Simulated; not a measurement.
# Cu4C4O12, PBE +U: a self-consistent calculation at fixed positions

Program: an electronic-structure code (development build), plane waves with its own PAW datasets. The cell is a known structure type with other elements put in, at an estimated volume. It was generated, and needn't be a real material.

## Input

Lengths are in Å, energies in eV and positions fractional. Keys for the starting density, mixing and convergence are left out.

```yaml
crystal:
  lattice:
    - [2.30428016, 1.33037932, 4.96071]
    - [-2.30428016, 3.99113797, 0.0]
    - [6.91284049, -1.33037932, -4.96071]
  atoms:
    - { symbol: Cu, position: [0.0, 0.0, 0.0], spin: 1.0 }
    - { symbol: Cu, position: [0.5, 0.0, 0.5], spin: 1.0 }
    - { symbol: Cu, position: [0.0, 0.5, 0.5], spin: -1.0 }
    - { symbol: Cu, position: [0.5, 0.5, 0.0], spin: -1.0 }
    - { symbol: C, position: [0.0, 0.75, 0.25] }
    - { symbol: C, position: [0.5, 0.75, 0.75] }
    - { symbol: C, position: [0.0, 0.25, 0.75] }
    - { symbol: C, position: [0.5, 0.25, 0.25] }
    - { symbol: O, position: [0.1382, 0.75, 0.3882] }
    - { symbol: O, position: [0.6382, 0.75, 0.8882] }
    - { symbol: O, position: [0.0, 0.0264, 0.25] }
    - { symbol: O, position: [0.5, 0.0264, 0.75] }
    - { symbol: O, position: [0.3618, 0.4736, 0.6118] }
    - { symbol: O, position: [0.8618, 0.4736, 0.1118] }
    - { symbol: O, position: [0.3618, 0.25, 0.1118] }
    - { symbol: O, position: [0.8618, 0.25, 0.6118] }
    - { symbol: O, position: [0.0, 0.9736, 0.75] }
    - { symbol: O, position: [0.5, 0.9736, 0.25] }
    - { symbol: O, position: [0.1382, 0.5264, 0.8882] }
    - { symbol: O, position: [0.6382, 0.5264, 0.3882] }
kpoints:
  mp_grid: { grid: [4, 5, 3], shift: [0.5, 0.0, 0.0] }
magnetization:
  spin_polarized: true
scf:
  occupations: { method: fermi_dirac, width: 0.0108 }
hamiltonian:
  pseudopotentials: { kind: paw }
  xc: pbe
  hubbard:
    projectors: all-electron-ortho-atomic
    sites: [{ species: Cu, l: d, u_eff: 6.41 }]
basis:
  ecutwfc: 420
```

## Result

- Free energy: -34298.8378 eV per cell, -1714.9419 eV per atom (its zero depends on the PAW datasets)
- Energy extrapolated to zero smearing: -34298.8378 eV per cell
- Valence electrons: 164
- k-points at the start of the run: 30 (the crystal's symmetry wasn't imposed)
- Spin: collinear
- Total spin moment of the cell: about 0.0 μB

Electrons near each atom are the smooth valence density's integral over a sphere (radii in Å: Cu 1.40, C 1.06, O 0.95). The spheres may overlap, only waves up to 11 Å⁻¹ are summed, and the values aren't ionic charges. The spin moments are the program's own, from other spheres that don't overlap.

| Atom | Electrons | Spin moment, μB |
|---|---|---|
| Cu 1 | 18.50 | 0.72 |
| Cu 2 | 18.50 | 0.72 |
| Cu 3 | 18.50 | -0.72 |
| Cu 4 | 18.50 | -0.72 |
| C 5 | 6.10 | 0.00 |
| C 6 | 6.10 | 0.00 |
| C 7 | 6.10 | 0.00 |
| C 8 | 6.10 | 0.00 |
| O 9 | 6.00 | -0.04 |
| O 10 | 6.01 | 0.04 |
| O 11 | 6.01 | -0.01 |
| O 12 | 6.01 | 0.01 |
| O 13 | 6.00 | 0.04 |
| O 14 | 6.01 | -0.04 |
| O 15 | 6.01 | 0.04 |
| O 16 | 6.00 | -0.04 |
| O 17 | 6.01 | -0.01 |
| O 18 | 6.01 | 0.01 |
| O 19 | 6.01 | -0.04 |
| O 20 | 6.00 | 0.04 |

Long-wave Fourier components of the smooth valence density, as the integral over the cell of the density times exp(-iG·r), in electrons:

| h k l | d, Å | Re | Im |
|---|---|---|---|
| 0 1 0 | 3.855 | 0.04 | 0.00 |
| 0 1 -2 | 3.855 | -0.04 | 0.00 |
| 1 1 -1 | 3.517 | 39.0 | 0.00 |
| 0 0 2 | 3.517 | 38.9 | 0.00 |
| 1 -1 1 | 3.517 | 39.0 | 0.00 |
| 1 -1 0 | 3.376 | -0.03 | 0.00 |
| 1 1 -2 | 3.376 | -0.03 | 0.00 |
| 1 1 0 | 2.957 | 0.03 | 0.00 |
| 1 -1 2 | 2.957 | 0.03 | 0.00 |
| 0 1 1 | 2.796 | -0.03 | 0.00 |
| 0 1 -3 | 2.796 | 0.03 | 0.00 |
| 2 0 -1 | 2.789 | 0.05 | 0.00 |
| 1 -1 -1 | 2.721 | 73.2 | 0.00 |
| 1 1 -3 | 2.721 | 73.2 | 0.00 |

This state isn't known to be the ground state.
